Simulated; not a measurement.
# K2NCl6, r2SCAN: a self-consistent calculation at fixed positions

Program: an electronic-structure code (development build), plane waves with its own PAW datasets. The cell is a known structure type with other elements put in, at an estimated volume. It was generated, and needn't be a real material.

## Input

Lengths are in Å, energies in eV and positions fractional. Keys for the starting density, mixing and convergence are left out.

```yaml
crystal:
  lattice:
    - [0.0, 4.903413, 4.903413]
    - [4.903413, 0.0, 4.903413]
    - [4.903413, 4.903413, 0.0]
  atoms:
    - { symbol: K, position: [0.25, 0.25, 0.25] }
    - { symbol: K, position: [0.75, 0.75, 0.75] }
    - { symbol: "N", position: [0.0, 0.0, 0.0] }
    - { symbol: Cl, position: [0.756, 0.244, 0.244] }
    - { symbol: Cl, position: [0.244, 0.756, 0.244] }
    - { symbol: Cl, position: [0.244, 0.756, 0.756] }
    - { symbol: Cl, position: [0.756, 0.244, 0.756] }
    - { symbol: Cl, position: [0.244, 0.244, 0.756] }
    - { symbol: Cl, position: [0.756, 0.756, 0.244] }
kpoints:
  mp_grid: { grid: [3, 3, 3], shift: [0.0, 0.0, 0.0] }
magnetization:
  spin_polarized: false
scf:
  occupations: { method: fermi_dirac }
  lower_state_search: "off"
hamiltonian:
  pseudopotentials: { kind: paw }
  xc: r2scan
basis:
  ecutwfc: 500
```

## Result

- Free energy: -9974.7089 eV per cell, -1108.3010 eV per atom (its zero depends on the PAW datasets)
- Energy extrapolated to zero smearing: -9974.5956 eV per cell
- Valence electrons: 65
- k-points at the start of the run: 4
- Spin: not polarised

Electrons near each atom are the smooth valence density's integral over a sphere (radii in Å: K 1.40, N 1.02, Cl 1.28). The spheres may overlap, only waves up to 11 Å⁻¹ are summed, and the values aren't ionic charges.

| Atom | Electrons |
|---|---|
| K 1 | 7.79 |
| K 2 | 7.79 |
| N 3 | 4.04 |
| Cl 4 | 6.02 |
| Cl 5 | 6.02 |
| Cl 6 | 6.02 |
| Cl 7 | 6.02 |
| Cl 8 | 6.02 |
| Cl 9 | 6.02 |

Long-wave Fourier components of the smooth valence density, as its integral over the cell times exp(-iG·r), in electrons:

| h k l | d, Å | Re | Im |
|---|---|---|---|
| 0 0 1 | 5.662 | 5.60 | 0.00 |
| 0 1 0 | 5.662 | 5.60 | 0.00 |
| 1 0 0 | 5.662 | 5.60 | 0.00 |
| 1 1 1 | 5.662 | 5.60 | 0.00 |
| 0 1 1 | 4.903 | 1.14 | 0.00 |
| 1 0 1 | 4.903 | 1.14 | 0.00 |
| 1 1 0 | 4.903 | 1.14 | 0.00 |
| 0 1 -1 | 3.467 | 6.34 | 0.00 |
| 1 0 -1 | 3.467 | 6.34 | 0.00 |
| 1 1 2 | 3.467 | 6.34 | 0.00 |
| 1 2 1 | 3.467 | 6.34 | 0.00 |
| 1 -1 0 | 3.467 | 6.34 | 0.00 |
| 2 1 1 | 3.467 | 6.34 | 0.00 |
| 0 1 2 | 2.957 | 2.77 | 0.00 |

This state isn't known to be the ground state.
